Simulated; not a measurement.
# SmCl2, PBE +U with spin-orbit coupling: a self-consistent calculation at fixed positions

Program: an electronic-structure code (development build), plane waves with its own PAW datasets. The cell is a known structure type with other elements put in, at an estimated volume, with no exact symmetry. It was generated, and needn't be a real material.

## Input

Lengths are in Å, energies in eV and positions fractional. Keys for the starting density, mixing and convergence are left out.

```yaml
crystal:
  lattice:
    - [0.0, 3.54107392, 3.54107392]
    - [3.54107392, 0.0, 3.54107392]
    - [3.54107392, 3.54107392, 0.0]
  atoms:
    - { symbol: Sm, position: [0.012235762, 0.993851923, 0.999238881] }
    - { symbol: Cl, position: [0.246556774, 0.24666707, 0.235451101] }
    - { symbol: Cl, position: [0.746504472, 0.760376148, 0.758948467] }
kpoints:
  mp_grid: { grid: [5, 5, 5], shift: [0.0, 0.0, 0.0] }
magnetization:
  noncollinear: true
  spin_orbit: true
scf:
  occupations: { method: fermi_dirac }
hamiltonian:
  pseudopotentials: { kind: paw_fr }
  xc: pbe
  hubbard:
    projectors: all-electron-ortho-atomic
    sites: [{ species: Sm, l: f, u: 4.71, j: 0.6 }]
    double_counting: amf
basis:
  ecutwfc: 420
```

## Result

- Free energy: -10424.2309 eV per cell, -3474.7436 eV per atom (its zero depends on the PAW datasets)
- Energy extrapolated to zero smearing: -10424.2309 eV per cell
- Valence electrons: 30
- k-points at the start of the run: 63
- Spin: spinor wavefunctions, with every site's spin moment under 0.01 μB

Electrons near each atom are the smooth valence density's integral over a sphere (radii in Å: Sm 1.40, Cl 1.28). The spheres may overlap, only waves up to 11 Å⁻¹ are summed, and the values aren't ionic charges.

| Atom | Electrons |
|---|---|
| Sm 1 | 13.70 |
| Cl 2 | 6.24 |
| Cl 3 | 6.24 |

Eigenvalues of the Hubbard occupation matrices (spin and orbital together):

- Sm 1 4f: 0.00 0.00 0.00 0.00 0.00 0.00 0.01 0.01 1.00 1.00 1.00 1.00 1.00 1.00

Long-wave Fourier components of the smooth valence density, as its integral over the cell times exp(-iG·r), in electrons:

| h k l | d, Å | Re | Im |
|---|---|---|---|
| 0 0 1 | 4.089 | 11.8 | 0.07 |
| 0 1 0 | 4.089 | 11.5 | 0.42 |
| 1 0 0 | 4.089 | 11.1 | -0.85 |
| 1 1 1 | 4.089 | 9.96 | -0.39 |
| 0 1 1 | 3.541 | 1.47 | 0.48 |
| 1 0 1 | 3.541 | 1.43 | -1.08 |
| 1 1 0 | 3.541 | 1.42 | -0.39 |
| 0 1 -1 | 2.504 | 12.5 | 0.04 |
| 1 0 -1 | 2.504 | 12.5 | -0.58 |
| 1 1 2 | 2.504 | 12.4 | -0.03 |
| 1 2 1 | 2.504 | 12.5 | 0.01 |
| 1 -1 0 | 2.504 | 12.5 | -0.62 |
| 2 1 1 | 2.504 | 12.4 | -0.61 |
| 0 1 2 | 2.135 | 5.26 | 0.28 |

A later search on this cell and these settings reached a state 388 meV per atom lower, so the state above isn't the ground state. An open f shell has many self-consistent states, and a run often ends in a higher one.
